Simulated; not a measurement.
# F6CaHg, a composed functional: a self-consistent calculation at fixed positions

Program: an electronic-structure code (development build), plane waves with its own PAW datasets. The cell is a known structure type with other elements put in, then strained and with its atoms displaced. It was generated, and needn't be a real material.

## Input

Lengths are in Å, energies in eV and positions fractional. Keys for the starting density, mixing and convergence are left out.

```yaml
crystal:
  lattice:
    - [0.001273, 4.159448, 4.158911]
    - [4.162688, -0.004882, 4.165067]
    - [4.157251, 4.160165, 0.000556]
  atoms:
    - { symbol: F, position: [0.761998, 0.28681, 0.23581] }
    - { symbol: F, position: [0.241944, 0.76785, 0.272078] }
    - { symbol: F, position: [0.245228, 0.762074, 0.777031] }
    - { symbol: F, position: [0.755944, 0.279111, 0.765507] }
    - { symbol: F, position: [0.271911, 0.221254, 0.719874] }
    - { symbol: F, position: [0.741726, 0.742908, 0.2753] }
    - { symbol: Ca, position: [0.486943, 0.484199, 0.531438] }
    - { symbol: Hg, position: [0.047036, 0.014953, 0.96905] }
kpoints:
  mp_grid: { grid: [4, 4, 4], shift: [0.0, 0.0, 0.0] }
magnetization:
  spin_polarized: false
scf:
  occupations: { method: fermi_dirac, width: 0.0276 }
  lower_state_search: "off"
hamiltonian:
  pseudopotentials: { kind: paw }
  xc: { exchange: pbe, correlation: pbe }
basis:
  ecutwfc: 420
```

## Result

- Free energy: -20476.9290 eV per cell, -2559.6161 eV per atom (its zero depends on the PAW datasets)
- Energy extrapolated to zero smearing: -20476.9116 eV per cell
- Valence electrons: 72
- k-points at the start of the run: 36
- Spin: not polarised

Electrons near each atom are the smooth valence density's integral over a sphere (radii in Å: F 0.96, Ca 1.40, Hg 1.40). The spheres may overlap, only waves up to 11 Å⁻¹ are summed, and the values aren't ionic charges.

| Atom | Electrons |
|---|---|
| F 1 | 6.63 |
| F 2 | 6.67 |
| F 3 | 6.75 |
| F 4 | 6.68 |
| F 5 | 6.83 |
| F 6 | 6.59 |
| Ca 7 | 9.02 |
| Hg 8 | 19.11 |

Long-wave Fourier components of the smooth valence density, as its integral over the cell times exp(-iG·r), in electrons:

| h k l | d, Å | Re | Im |
|---|---|---|---|
| 0 1 0 | 4.811 | 7.84 | -1.88 |
| 1 1 1 | 4.804 | 10.8 | -2.96 |
| 0 0 1 | 4.803 | 7.45 | 4.30 |
| 1 0 0 | 4.802 | 7.82 | -5.05 |
| 1 0 1 | 4.162 | 34.1 | -2.04 |
| 1 1 0 | 4.162 | 32.8 | -9.23 |
| 0 1 1 | 4.159 | 33.7 | 1.46 |
| 0 1 -1 | 2.945 | 5.87 | -3.71 |
| 1 2 1 | 2.944 | 6.63 | -5.41 |
| 1 -1 0 | 2.944 | 6.49 | -7.26 |
| 2 1 1 | 2.941 | 5.41 | -5.63 |
| 1 1 2 | 2.941 | 7.26 | 6.56 |
| 1 0 -1 | 2.940 | 5.70 | -2.38 |
| 1 2 0 | 2.512 | 1.31 | -5.31 |

This state isn't known to be the ground state.
